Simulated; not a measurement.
# Ni2Yb2In4, PBE: a self-consistent calculation at fixed positions

Program: an electronic-structure code (development build), plane waves with its own PAW datasets. The cell matches entry 1537001 of the Crystallography Open Database, at 1.036 times its volume per atom.

## Input

Lengths are in Å, energies in eV and positions fractional. Keys for the starting density, mixing and convergence are left out.

```yaml
crystal:
  lattice:
    - [2.17903688, 5.22661225, 0.0]
    - [2.17903688, -5.22661225, 0.0]
    - [0.0, 0.0, -7.67143222]
  atoms:
    - { symbol: Ni, position: [0.78122, 0.21878, 0.75], spin: 2.0 }
    - { symbol: Ni, position: [0.21878, 0.78122, 0.25], spin: 2.0 }
    - { symbol: Yb, position: [0.06221, 0.93779, 0.75], spin: 1.0 }
    - { symbol: Yb, position: [0.93779, 0.06221, 0.25], spin: 1.0 }
    - { symbol: In, position: [0.35197, 0.64803, 0.94763] }
    - { symbol: In, position: [0.64803, 0.35197, 0.44763] }
    - { symbol: In, position: [0.64803, 0.35197, 0.05237] }
    - { symbol: In, position: [0.35197, 0.64803, 0.55237] }
kpoints:
  mp_grid: { grid: [5, 5, 3], shift: [0.0, 0.0, 0.0] }
magnetization:
  spin_polarized: true
scf:
  occupations: { method: gaussian, width: 0.1808 }
hamiltonian:
  pseudopotentials: { kind: paw }
  xc: pbe
basis:
  ecutwfc: 420
```

## Result

- Free energy: -61663.9692 eV per cell, -7707.9962 eV per atom (its zero depends on the PAW datasets)
- Energy extrapolated to zero smearing: -61663.9073 eV per cell
- Valence electrons: 136
- k-points at the start of the run: 18
- Spin: collinear, with every site's spin moment under 0.01 μB

Electrons near each atom are the smooth valence density's integral over a sphere (radii in Å: Ni 1.38, Yb 1.40, In 1.40). The spheres may overlap, only waves up to 11 Å⁻¹ are summed, and the values aren't ionic charges.

| Atom | Electrons |
|---|---|
| Ni 1 | 17.56 |
| Ni 2 | 17.56 |
| Yb 3 | 22.01 |
| Yb 4 | 22.01 |
| In 5 | 11.54 |
| In 6 | 11.54 |
| In 7 | 11.54 |
| In 8 | 11.54 |

Long-wave Fourier components of the smooth valence density, as its integral over the cell times exp(-iG·r), in electrons:

| h k l | d, Å | Re | Im |
|---|---|---|---|
| 1 -1 0 | 5.227 | -13.0 | 0.00 |
| 1 -1 1 | 4.319 | 3.42 | 0.00 |
| 1 -1 -1 | 4.319 | -3.42 | 0.00 |
| 0 1 0 | 4.022 | 18.6 | 0.00 |
| 1 0 0 | 4.022 | 18.6 | 0.00 |
| 0 0 2 | 3.836 | -38.6 | 0.00 |
| 0 1 1 | 3.562 | 6.20 | 0.00 |
| 0 1 -1 | 3.562 | -6.20 | 0.00 |
| 1 0 1 | 3.562 | -6.20 | 0.00 |
| 1 0 -1 | 3.562 | 6.20 | 0.00 |
| 1 -1 2 | 3.092 | -5.14 | 0.00 |
| 1 -1 -2 | 3.092 | -5.14 | 0.00 |
| 0 1 2 | 2.776 | -47.4 | 0.00 |
| 0 1 -2 | 2.776 | -47.4 | 0.00 |

This state isn't known to be the ground state.
